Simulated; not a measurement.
# Au2Cs2Cl6, a composed functional: a self-consistent calculation at fixed positions

Program: an electronic-structure code (development build), plane waves with its own PAW datasets. The cell is strained, with displaced atoms. It was generated, and needn't be a real material.

## Input

Lengths are in Å, energies in eV and positions fractional. Keys for the starting density, mixing and convergence are left out.

```yaml
crystal:
  lattice:
    - [0.017902, 7.54231, -0.01494]
    - [7.496466, 0.017902, -0.025323]
    - [3.775559, 3.790948, -5.486098]
  atoms:
    - { symbol: Au, position: [0.994712, 0.997547, 0.0006] }
    - { symbol: Au, position: [0.500712, 0.498583, 0.998837] }
    - { symbol: Cs, position: [0.745226, 0.247624, 0.497658] }
    - { symbol: Cs, position: [0.25202, 0.751767, 0.501268] }
    - { symbol: Cl, position: [0.29362, 0.295064, 0.411685] }
    - { symbol: Cl, position: [0.704188, 0.713275, 0.579564] }
    - { symbol: Cl, position: [0.226722, 0.226164, 0.006578] }
    - { symbol: Cl, position: [0.226577, 0.775539, 0.001571] }
    - { symbol: Cl, position: [0.777906, 0.771457, 0.996348] }
    - { symbol: Cl, position: [0.766027, 0.22595, 0.999289] }
kpoints:
  mp_grid: { grid: [2, 2, 2], shift: [0, 0, 0] }
magnetization:
  spin_polarized: false
scf:
  occupations: { method: methfessel_paxton, width: 0.0218 }
hamiltonian:
  pseudopotentials: { kind: paw }
  xc: { preset: r2scan0, exx: 0.086 }
basis:
  ecutwfc: 500
```

## Result

The hybrid ran on the mesh above. Its free energy and density were then corrected to a 3×3×4 mesh, by adding the change that an r2SCAN run showed between the two meshes.

- Free energy: -44210.1178 eV per cell, -4421.0118 eV per atom (its zero depends on the PAW datasets)
- Valence electrons: 98
- k-points at the start of the run: 8
- Spin: not polarised

Electrons near each atom are the smooth valence density's integral over a sphere (radii in Å: Au 1.40, Cs 1.40, Cl 1.28). The spheres may overlap, only waves up to 11 Å⁻¹ are summed, and the values aren't ionic charges.

| Atom | Electrons |
|---|---|
| Au 1 | 17.75 |
| Au 2 | 17.89 |
| Cs 3 | 6.67 |
| Cs 4 | 6.67 |
| Cl 5 | 6.30 |
| Cl 6 | 6.28 |
| Cl 7 | 6.17 |
| Cl 8 | 6.19 |
| Cl 9 | 6.20 |
| Cl 10 | 6.19 |

Long-wave Fourier components of the smooth valence density, as the integral over the cell of the density times exp(-iG·r), in electrons:

| h k l | d, Å | Re | Im |
|---|---|---|---|
| 1 0 1 | 6.220 | 0.35 | 0.32 |
| 0 1 1 | 6.202 | -0.35 | -0.11 |
| 1 0 0 | 6.197 | -0.30 | 0.60 |
| 0 1 0 | 6.163 | 0.60 | 0.19 |
| 0 0 1 | 5.466 | 32.9 | -0.40 |
| 1 1 1 | 5.330 | 31.6 | 1.18 |
| 1 -1 0 | 5.304 | 31.6 | -0.19 |
| 1 1 2 | 3.830 | 28.6 | 1.05 |
| 1 -1 -1 | 3.810 | 28.8 | -0.39 |
| 1 -1 1 | 3.803 | 28.5 | -0.79 |
| 1 1 0 | 3.801 | 28.7 | 1.20 |
| 2 0 1 | 3.771 | 27.6 | 1.33 |
| 0 2 1 | 3.748 | 27.6 | 0.60 |
| 1 0 2 | 3.286 | 6.75 | 0.53 |

This state isn't known to be the ground state.
